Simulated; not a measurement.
# O4YSbAg2, HSE06: a self-consistent calculation at fixed positions

Program: an electronic-structure code (development build), plane waves with its own PAW datasets. The cell is a known structure type with other elements put in, at an estimated volume. It was generated, and needn't be a real material.

## Input

Lengths are in Å, energies in eV and positions fractional. Keys for the starting density, mixing and convergence are left out.

```yaml
crystal:
  lattice:
    - [3.620222, 0.0, 0.0]
    - [0.0, 3.620222, 0.0]
    - [0.0, 0.0, 8.35624]
  atoms:
    - { symbol: O, position: [0.5, 0.0, 0.846] }
    - { symbol: O, position: [0.0, 0.5, 0.846] }
    - { symbol: O, position: [0.5, 0.0, 0.154] }
    - { symbol: O, position: [0.0, 0.5, 0.154] }
    - { symbol: "Y", position: [0.0, 0.0, 0.0] }
    - { symbol: Sb, position: [0.0, 0.0, 0.5] }
    - { symbol: Ag, position: [0.5, 0.5, 0.7193] }
    - { symbol: Ag, position: [0.5, 0.5, 0.2807] }
kpoints:
  mp_grid: { grid: [3, 3, 1], shift: [0, 0, 0] }
magnetization:
  spin_polarized: false
scf:
  occupations: { method: fermi_dirac, width: 0.0671 }
hamiltonian:
  pseudopotentials: { kind: paw }
  xc: hse06
basis:
  ecutwfc: 420
```

## Result

The hybrid ran on the mesh above. Its free energy and density were then corrected to a 5×5×2 mesh, by adding the change that a PBE run showed between the two meshes.

- Free energy: -27790.0578 eV per cell, -3473.7572 eV per atom (its zero depends on the PAW datasets)
- Valence electrons: 88
- k-points at the start of the run: 3
- Spin: not polarised

Electrons near each atom are the smooth valence density's integral over a sphere (radii in Å: O 0.95, Y 1.40, Sb 1.40, Ag 1.40). The spheres may overlap, only waves up to 11 Å⁻¹ are summed, and the values aren't ionic charges.

| Atom | Electrons |
|---|---|
| O 1 | 5.69 |
| O 2 | 5.69 |
| O 3 | 5.69 |
| O 4 | 5.69 |
| Y 5 | 9.37 |
| Sb 6 | 12.77 |
| Ag 7 | 18.34 |
| Ag 8 | 18.34 |

Long-wave Fourier components of the smooth valence density, as its integral over the cell times exp(-iG·r), in electrons:

| h k l | d, Å | Re | Im |
|---|---|---|---|
| 0 0 1 | 8.356 | 2.43 | 0.00 |
| 0 0 2 | 4.178 | -17.2 | 0.00 |
| 0 1 0 | 3.620 | -11.7 | 0.00 |
| 1 0 0 | 3.620 | -11.7 | 0.00 |
| 0 1 1 | 3.322 | 1.80 | 0.00 |
| 0 1 -1 | 3.322 | 1.80 | 0.00 |
| 1 0 1 | 3.322 | 1.80 | 0.00 |
| 1 0 -1 | 3.322 | 1.80 | 0.00 |
| 0 0 3 | 2.785 | -7.09 | 0.00 |
| 0 1 2 | 2.736 | 34.5 | 0.00 |
| 0 1 -2 | 2.736 | 34.5 | 0.00 |
| 1 0 2 | 2.736 | 34.5 | 0.00 |
| 1 0 -2 | 2.736 | 34.5 | 0.00 |
| 1 1 0 | 2.560 | 18.0 | 0.00 |

This state isn't known to be the ground state.
